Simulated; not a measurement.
# F6AgNi, r2SCAN +U: a self-consistent calculation at fixed positions

Program: an electronic-structure code (development build), plane waves with its own PAW datasets. The cell is a known structure type with other elements put in, then strained and with its atoms displaced. It was generated, and needn't be a real material.

## Input

Lengths are in Å, energies in eV and positions fractional. Keys for the starting density, mixing and convergence are left out.

```yaml
crystal:
  lattice:
    - [5.108354, 0.078247, 0.01229]
    - [-2.486413, 4.317078, -0.010015]
    - [-0.033722, -2.908295, 4.895575]
  atoms:
    - { symbol: F, position: [0.194526, 0.874072, 0.766039] }
    - { symbol: F, position: [0.809075, 0.036804, 0.715577] }
    - { symbol: F, position: [0.643509, 0.537205, 0.778836] }
    - { symbol: F, position: [0.761816, 0.094587, 0.243801] }
    - { symbol: F, position: [0.157443, 0.895872, 0.247825] }
    - { symbol: F, position: [0.378993, 0.437039, 0.230489] }
    - { symbol: Ag, position: [0.024887, 0.037875, 0.016533] }
    - { symbol: Ni, position: [0.515267, 0.000509, 0.488848] }
kpoints:
  mp_grid: { grid: [4, 5, 4], shift: [0.0, 0.5, 0.0] }
magnetization:
  spin_polarized: true
scf:
  occupations: { method: fermi_dirac }
hamiltonian:
  pseudopotentials: { kind: paw }
  xc: r2scan
  hubbard:
    projectors: all-electron-ortho-atomic
    sites: [{ species: Ni, l: d, u_eff: 6.19 }]
basis:
  ecutwfc: 500
```

## Result

- Free energy: -18299.3174 eV per cell, -2287.4147 eV per atom (its zero depends on the PAW datasets)
- Energy extrapolated to zero smearing: -18299.3149 eV per cell
- Valence electrons: 79
- k-points at the start of the run: 42
- Spin: collinear
- Total spin moment of the cell: about 1.0 μB

Electrons near each atom are the smooth valence density's integral over a sphere (radii in Å: F 0.96, Ag 1.40, Ni 1.38). The spheres may overlap, only waves up to 11 Å⁻¹ are summed, and the values aren't ionic charges. The spin moments are the program's own, from other spheres that don't overlap.

| Atom | Electrons | Spin moment, μB |
|---|---|---|
| F 1 | 6.76 | -0.02 |
| F 2 | 6.76 | -0.14 |
| F 3 | 6.67 | -0.03 |
| F 4 | 6.76 | -0.01 |
| F 5 | 6.73 | -0.19 |
| F 6 | 6.80 | -0.03 |
| Ag 7 | 19.36 | -0.37 |
| Ni 8 | 17.29 | 1.71 |

Eigenvalues of the Hubbard occupation matrices (spin up; spin down):

- Ni 8 3d: 0.98 0.99 1.00 1.00 1.00; 0.05 0.09 1.00 1.00 1.00

Long-wave Fourier components of the smooth valence density, as its integral over the cell times exp(-iG·r), in electrons:

| h k l | d, Å | Re | Im |
|---|---|---|---|
| 0 0 1 | 4.893 | 1.52 | -2.89 |
| 1 0 0 | 4.276 | -0.42 | 0.80 |
| 0 1 -1 | 4.177 | 3.67 | -0.07 |
| 1 -1 0 | 4.162 | 5.07 | 0.68 |
| 1 0 -1 | 3.809 | 34.7 | -5.49 |
| 1 -1 1 | 3.748 | 33.8 | -1.96 |
| 0 1 0 | 3.742 | 36.5 | -1.10 |
| 1 0 1 | 2.840 | 16.3 | -3.59 |
| 0 1 -2 | 2.809 | 19.4 | -1.71 |
| 1 -1 -1 | 2.797 | 21.1 | -2.46 |
| 1 1 -1 | 2.558 | 14.0 | -5.97 |
| 2 -1 0 | 2.553 | 2.76 | -4.36 |
| 1 -2 1 | 2.491 | 14.0 | 4.35 |
| 1 0 -2 | 2.450 | -2.26 | 3.35 |

This state isn't known to be the ground state.
